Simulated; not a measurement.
# Pd4O6C2, a composed functional: a self-consistent calculation at fixed positions

Program: an electronic-structure code (development build), plane waves with its own PAW datasets. The cell is a known structure type with other elements put in, at an estimated volume. It was generated, and needn't be a real material.

## Input

Lengths are in Å, energies in eV and positions fractional. Keys for the starting density, mixing and convergence are left out.

```yaml
crystal:
  lattice:
    - [4.55624625, 0.0, 0.0]
    - [0.0, 8.97069659, 0.0]
    - [-0.1045437, 0.0, 3.0548074]
  atoms:
    - { symbol: Pd, position: [0.2109, 0.0781, 0.2191] }
    - { symbol: Pd, position: [0.7891, 0.5781, 0.7809] }
    - { symbol: Pd, position: [0.7891, 0.9219, 0.7809] }
    - { symbol: Pd, position: [0.2109, 0.4219, 0.2191] }
    - { symbol: O, position: [0.982, 0.25, 0.889] }
    - { symbol: O, position: [0.018, 0.75, 0.111] }
    - { symbol: O, position: [0.39, 0.6342, 0.334] }
    - { symbol: O, position: [0.61, 0.1342, 0.666] }
    - { symbol: O, position: [0.61, 0.3658, 0.666] }
    - { symbol: O, position: [0.39, 0.8658, 0.334] }
    - { symbol: C, position: [0.27, 0.75, 0.261] }
    - { symbol: C, position: [0.73, 0.25, 0.739] }
kpoints:
  mp_grid: { grid: [4, 2, 6], shift: [0.0, 0.5, 0.0] }
magnetization:
  spin_polarized: false
scf:
  occupations: { method: gaussian, width: 0.2689 }
  lower_state_search: "off"
hamiltonian:
  pseudopotentials: { kind: paw }
  xc: { exchange: { b88: 0.21, pbe: 0.79 }, correlation: vwn5 }
basis:
  ecutwfc: 420
```

## Result

- Free energy: -32069.7563 eV per cell, -2672.4797 eV per atom (its zero depends on the PAW datasets)
- Energy extrapolated to zero smearing: -32069.6091 eV per cell
- Valence electrons: 116
- k-points at the start of the run: 14
- Spin: not polarised

Electrons near each atom are the smooth valence density's integral over a sphere (radii in Å: Pd 1.40, O 0.95, C 1.06). The spheres may overlap, only waves up to 11 Å⁻¹ are summed, and the values aren't ionic charges.

| Atom | Electrons |
|---|---|
| Pd 1 | 17.26 |
| Pd 2 | 17.26 |
| Pd 3 | 17.26 |
| Pd 4 | 17.26 |
| O 5 | 6.13 |
| O 6 | 6.13 |
| O 7 | 6.16 |
| O 8 | 6.16 |
| O 9 | 6.16 |
| O 10 | 6.16 |
| C 11 | 7.12 |
| C 12 | 7.12 |

Long-wave Fourier components of the smooth valence density, as its integral over the cell times exp(-iG·r), in electrons:

| h k l | d, Å | Re | Im |
|---|---|---|---|
| 1 0 0 | 4.554 | 7.95 | 0.00 |
| 0 2 0 | 4.485 | 14.0 | 0.00 |
| 1 1 0 | 4.060 | -9.45 | 0.00 |
| 1 -1 0 | 4.060 | 9.45 | 0.00 |
| 1 2 0 | 3.196 | -0.09 | 0.00 |
| 1 -2 0 | 3.196 | -0.09 | 0.00 |
| 0 0 1 | 3.055 | 6.65 | 0.00 |
| 0 1 1 | 2.892 | -0.07 | 0.00 |
| 0 1 -1 | 2.892 | 0.07 | 0.00 |
| 1 0 -1 | 2.578 | 65.6 | 0.00 |
| 0 2 1 | 2.525 | -0.35 | 0.00 |
| 0 2 -1 | 2.525 | -0.35 | 0.00 |
| 1 3 0 | 2.499 | -36.8 | 0.00 |
| 1 -3 0 | 2.499 | 36.8 | 0.00 |

This state isn't known to be the ground state.
